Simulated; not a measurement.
# La2P4Si2Li, a composed functional: a self-consistent calculation at fixed positions

Program: an electronic-structure code (development build), plane waves with its own PAW datasets. The cell is a known structure type with other elements put in, at an estimated volume. It was generated, and needn't be a real material.

## Input

Lengths are in Å, energies in eV and positions fractional. Keys for the starting density, mixing and convergence are left out.

```yaml
crystal:
  lattice:
    - [4.088575, 0.0, 0.0]
    - [2.044288, -10.3873, 0.0]
    - [0.0, 0.0, -4.309659]
  atoms:
    - { symbol: La, position: [0.16537, 0.66926, 0.0] }
    - { symbol: La, position: [0.83463, 0.33074, 0.0] }
    - { symbol: P, position: [0.05651, 0.88698, 0.5] }
    - { symbol: P, position: [0.94349, 0.11302, 0.5] }
    - { symbol: P, position: [0.4433, 0.1134, 0.0] }
    - { symbol: P, position: [0.5567, 0.8866, 0.0] }
    - { symbol: Si, position: [0.28647, 0.42706, 0.5] }
    - { symbol: Si, position: [0.71353, 0.57294, 0.5] }
    - { symbol: Li, position: [0.0, 0.0, 0.0] }
kpoints:
  mp_grid: { grid: [5, 2, 4], shift: [0.5, 0.5, 0.5] }
magnetization:
  spin_polarized: false
scf:
  occupations: { method: gaussian, width: 0.0112 }
  lower_state_search: "off"
hamiltonian:
  pseudopotentials: { kind: paw }
  xc:
    exchange: { pbe: { weight: 1.0, kappa: 0.516, mu: 0.1445 } }
    correlation: pbesol
basis:
  ecutwfc: 420
```

## Result

- Free energy: -16782.9773 eV per cell, -1864.7753 eV per atom (its zero depends on the PAW datasets)
- Energy extrapolated to zero smearing: -16782.9773 eV per cell
- Valence electrons: 53
- k-points at the start of the run: 10
- Spin: not polarised

Electrons near each atom are the smooth valence density's integral over a sphere (radii in Å: La 1.40, P 1.39, Si 1.40, Li 1.40). The spheres may overlap, only waves up to 11 Å⁻¹ are summed, and the values aren't ionic charges.

| Atom | Electrons |
|---|---|
| La 1 | 8.24 |
| La 2 | 8.24 |
| P 3 | 4.31 |
| P 4 | 4.31 |
| P 5 | 4.35 |
| P 6 | 4.35 |
| Si 7 | 3.27 |
| Si 8 | 3.27 |
| Li 9 | 3.72 |

Long-wave Fourier components of the smooth valence density, as its integral over the cell times exp(-iG·r), in electrons:

| h k l | d, Å | Re | Im |
|---|---|---|---|
| 0 1 0 | 10.387 | 0.60 | 0.00 |
| 0 2 0 | 5.194 | -0.18 | 0.00 |
| 0 0 1 | 4.310 | 10.8 | 0.00 |
| 1 0 0 | 4.012 | 7.30 | 0.00 |
| 1 1 0 | 4.012 | 7.29 | 0.00 |
| 0 1 1 | 3.981 | -0.08 | 0.00 |
| 0 1 -1 | 3.981 | -0.08 | 0.00 |
| 1 2 0 | 3.521 | -5.93 | 0.00 |
| 1 -1 0 | 3.521 | -5.93 | 0.00 |
| 0 3 0 | 3.462 | 6.35 | 0.00 |
| 0 2 1 | 3.317 | -4.62 | 0.00 |
| 0 2 -1 | 3.317 | -4.62 | 0.00 |
| 1 0 1 | 2.936 | 0.18 | 0.00 |
| 1 0 -1 | 2.936 | 0.18 | 0.00 |

This state isn't known to be the ground state.
